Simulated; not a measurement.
# Sb4Bi2S4, r2SCAN with spin-orbit coupling: a self-consistent calculation at fixed positions

Program: an electronic-structure code (development build), plane waves with its own PAW datasets. The cell is a known structure type with other elements put in, at an estimated volume. It was generated, and needn't be a real material.

## Input

Lengths are in Å, energies in eV and positions fractional. Keys for the starting density, mixing and convergence are left out.

```yaml
crystal:
  lattice:
    - [0.0, 4.096407, 0.0]
    - [5.561552, -2.048203, 0.0]
    - [-0.048797, 2.048203, -11.688717]
  atoms:
    - { symbol: Sb, position: [0.9548, 0.7341, 0.8245] }
    - { symbol: Sb, position: [0.0452, 0.2659, 0.1755] }
    - { symbol: Sb, position: [0.8119, 0.2259, 0.6021] }
    - { symbol: Sb, position: [0.1881, 0.7741, 0.3979] }
    - { symbol: Bi, position: [0.3942, 0.7728, 0.9844] }
    - { symbol: Bi, position: [0.6058, 0.2272, 0.0156] }
    - { symbol: S, position: [0.2114, 0.1852, 0.7624] }
    - { symbol: S, position: [0.7886, 0.8148, 0.2376] }
    - { symbol: S, position: [0.5937, 0.779, 0.5916] }
    - { symbol: S, position: [0.4063, 0.221, 0.4084] }
kpoints:
  mp_grid: { grid: [5, 3, 2], shift: [0.0, 0.5, 0.0] }
magnetization:
  noncollinear: true
  spin_orbit: true
scf:
  occupations: { method: fermi_dirac }
hamiltonian:
  pseudopotentials: { kind: paw_fr }
  xc: r2scan
basis:
  ecutwfc: 500
```

## Result

- Free energy: -54329.8161 eV per cell, -5432.9816 eV per atom (its zero depends on the PAW datasets)
- Energy extrapolated to zero smearing: -54329.8097 eV per cell
- Valence electrons: 114
- k-points at the start of the run: 16
- Spin: spinor wavefunctions, with every site's spin moment under 0.01 μB

Electrons near each atom are the smooth valence density's integral over a sphere (radii in Å: Sb 1.40, Bi 1.40, S 1.32). The spheres may overlap, only waves up to 11 Å⁻¹ are summed, and the values aren't ionic charges.

| Atom | Electrons |
|---|---|
| Sb 1 | 13.07 |
| Sb 2 | 13.07 |
| Sb 3 | 12.81 |
| Sb 4 | 12.81 |
| Bi 5 | 13.15 |
| Bi 6 | 13.15 |
| S 7 | 5.21 |
| S 8 | 5.21 |
| S 9 | 5.22 |
| S 10 | 5.22 |

Long-wave Fourier components of the smooth valence density, as its integral over the cell times exp(-iG·r), in electrons:

| h k l | d, Å | Re | Im |
|---|---|---|---|
| 0 0 1 | 11.689 | 9.68 | 0.00 |
| 0 0 2 | 5.844 | 10.7 | 0.00 |
| 0 1 0 | 5.561 | 10.1 | 0.00 |
| 0 1 -1 | 5.030 | 4.35 | 0.00 |
| 0 1 1 | 5.014 | -7.94 | 0.00 |
| 0 1 -2 | 4.037 | 36.2 | 0.00 |
| 0 1 2 | 4.021 | -30.7 | 0.00 |
| 0 0 3 | 3.896 | 4.92 | 0.00 |
| 1 -1 1 | 3.794 | 8.25 | 0.00 |
| 1 0 0 | 3.794 | 8.26 | 0.00 |
| 1 -1 0 | 3.792 | -18.2 | 0.00 |
| 1 0 1 | 3.792 | -18.2 | 0.00 |
| 1 0 -1 | 3.449 | 3.24 | 0.00 |
| 1 -1 2 | 3.449 | 3.24 | 0.00 |

This state isn't known to be the ground state.
